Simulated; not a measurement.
# F6SrBiCs2, a composed functional: a self-consistent calculation at fixed positions

Program: an electronic-structure code (development build), plane waves with its own PAW datasets. The cell is a known structure type with other elements put in, at an estimated volume. It was generated, and needn't be a real material.

## Input

Lengths are in Å, energies in eV and positions fractional. Keys for the starting density, mixing and convergence are left out.

```yaml
crystal:
  lattice:
    - [0.0, 4.620704, 4.620704]
    - [4.620704, 0.0, 4.620704]
    - [4.620704, 4.620704, 0.0]
  atoms:
    - { symbol: F, position: [0.76, 0.24, 0.24] }
    - { symbol: F, position: [0.24, 0.76, 0.24] }
    - { symbol: F, position: [0.24, 0.76, 0.76] }
    - { symbol: F, position: [0.76, 0.24, 0.76] }
    - { symbol: F, position: [0.24, 0.24, 0.76] }
    - { symbol: F, position: [0.76, 0.76, 0.24] }
    - { symbol: Sr, position: [0.5, 0.5, 0.5] }
    - { symbol: Bi, position: [0.0, 0.0, 0.0] }
    - { symbol: Cs, position: [0.25, 0.25, 0.25] }
    - { symbol: Cs, position: [0.75, 0.75, 0.75] }
kpoints:
  mp_grid: { grid: [4, 4, 4], shift: [0.0, 0.0, 0.0] }
magnetization:
  spin_polarized: false
scf:
  occupations: { method: gaussian, width: 0.0664 }
  lower_state_search: "off"
hamiltonian:
  pseudopotentials: { kind: paw }
  xc:
    exchange: { pbe: { weight: 1.0, kappa: 0.575, mu: 0.2018 } }
    correlation: lda
basis:
  ecutwfc: 420
```

## Result

- Free energy: -32346.4662 eV per cell, -3234.6466 eV per atom (its zero depends on the PAW datasets)
- Energy extrapolated to zero smearing: -32346.4604 eV per cell
- Valence electrons: 85
- k-points at the start of the run: 8
- Spin: not polarised

Electrons near each atom are the smooth valence density's integral over a sphere (radii in Å: F 0.96, Sr 1.40, Bi 1.40, Cs 1.40). The spheres may overlap, only waves up to 11 Å⁻¹ are summed, and the values aren't ionic charges.

| Atom | Electrons |
|---|---|
| F 1 | 6.73 |
| F 2 | 6.73 |
| F 3 | 6.73 |
| F 4 | 6.73 |
| F 5 | 6.73 |
| F 6 | 6.73 |
| Sr 7 | 8.14 |
| Bi 8 | 12.85 |
| Cs 9 | 6.71 |
| Cs 10 | 6.71 |

Long-wave Fourier components of the smooth valence density, as its integral over the cell times exp(-iG·r), in electrons:

| h k l | d, Å | Re | Im |
|---|---|---|---|
| 0 0 1 | 5.335 | 6.79 | 0.00 |
| 0 1 0 | 5.335 | 6.79 | 0.00 |
| 1 0 0 | 5.335 | 6.79 | 0.00 |
| 1 1 1 | 5.335 | 6.79 | 0.00 |
| 0 1 1 | 4.621 | 19.8 | 0.00 |
| 1 0 1 | 4.621 | 19.8 | 0.00 |
| 1 1 0 | 4.621 | 19.8 | 0.00 |
| 0 1 -1 | 3.267 | 9.34 | 0.00 |
| 1 0 -1 | 3.267 | 9.34 | 0.00 |
| 1 1 2 | 3.267 | 9.34 | 0.00 |
| 1 -1 0 | 3.267 | 9.34 | 0.00 |
| 1 2 1 | 3.267 | 9.34 | 0.00 |
| 2 1 1 | 3.267 | 9.34 | 0.00 |
| 0 1 2 | 2.786 | 2.35 | 0.00 |

This state isn't known to be the ground state.
